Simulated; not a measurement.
# Sc3Cu, a composed functional: a self-consistent calculation at fixed positions

Program: an electronic-structure code (development build), plane waves with its own PAW datasets. The cell is a known structure type with other elements put in, then strained and with its atoms displaced. It was generated, and needn't be a real material.

## Input

Lengths are in Å, energies in eV and positions fractional. Keys for the starting density, mixing and convergence are left out.

```yaml
crystal:
  lattice:
    - [4.363755, -0.038965, -0.002827]
    - [-0.038965, 4.349885, -0.028519]
    - [-0.002827, -0.028519, 4.35418]
  atoms:
    - { symbol: Sc, position: [0.021138, 0.475771, 0.484835] }
    - { symbol: Sc, position: [0.571872, 0.05141, 0.525606] }
    - { symbol: Sc, position: [0.595533, 0.475291, 0.996443] }
    - { symbol: Cu, position: [0.025501, 0.05354, 0.999918], spin: 1.0 }
kpoints:
  mp_grid: { grid: [4, 4, 4], shift: [0, 0, 0] }
magnetization:
  spin_polarized: true
scf:
  occupations: { method: fermi_dirac }
hamiltonian:
  pseudopotentials: { kind: paw }
  xc:
    exchange: hjs_pbesol
    correlation: pbesol
    exx: { coeff: 0.298, omega: 0.274 }
basis:
  ecutwfc: 420
```

## Result

- Free energy: -12959.1676 eV per cell, -3239.7919 eV per atom (its zero depends on the PAW datasets)
- Energy extrapolated to zero smearing: -12959.1226 eV per cell
- Valence electrons: 52
- k-points at the start of the run: 36
- Spin: collinear
- Total spin moment of the cell: about 1.8 μB

Electrons near each atom are the smooth valence density's integral over a sphere (radii in Å: Sc 1.40, Cu 1.40). The spheres may overlap, only waves up to 11 Å⁻¹ are summed, and the values aren't ionic charges. The spin moments are the program's own, from other spheres that don't overlap.

| Atom | Electrons | Spin moment, μB |
|---|---|---|
| Sc 1 | 9.56 | 0.36 |
| Sc 2 | 9.56 | 0.37 |
| Sc 3 | 9.59 | 0.31 |
| Cu 4 | 18.55 | 0.06 |

Long-wave Fourier components of the smooth valence density, as its integral over the cell times exp(-iG·r), in electrons:

| h k l | d, Å | Re | Im |
|---|---|---|---|
| 1 0 0 | 4.363 | 10.5 | 4.50 |
| 0 0 1 | 4.354 | 8.66 | 0.73 |
| 0 1 0 | 4.349 | 7.36 | -10.7 |
| 1 -1 0 | 3.108 | 6.80 | 0.82 |
| 0 1 -1 | 3.097 | 7.80 | -4.32 |
| 1 0 -1 | 3.084 | 9.40 | 0.90 |
| 1 0 1 | 3.080 | 8.20 | -2.33 |
| 0 1 1 | 3.057 | 8.32 | -1.51 |
| 1 1 0 | 3.053 | 7.94 | -5.48 |
| 1 -1 1 | 2.540 | 27.4 | -3.66 |
| 1 -1 -1 | 2.520 | 27.0 | -3.11 |
| 1 1 -1 | 2.512 | 25.9 | -12.1 |
| 1 1 1 | 2.488 | 24.6 | -12.0 |
| 2 0 0 | 2.182 | 20.3 | -12.9 |

This state isn't known to be the ground state.
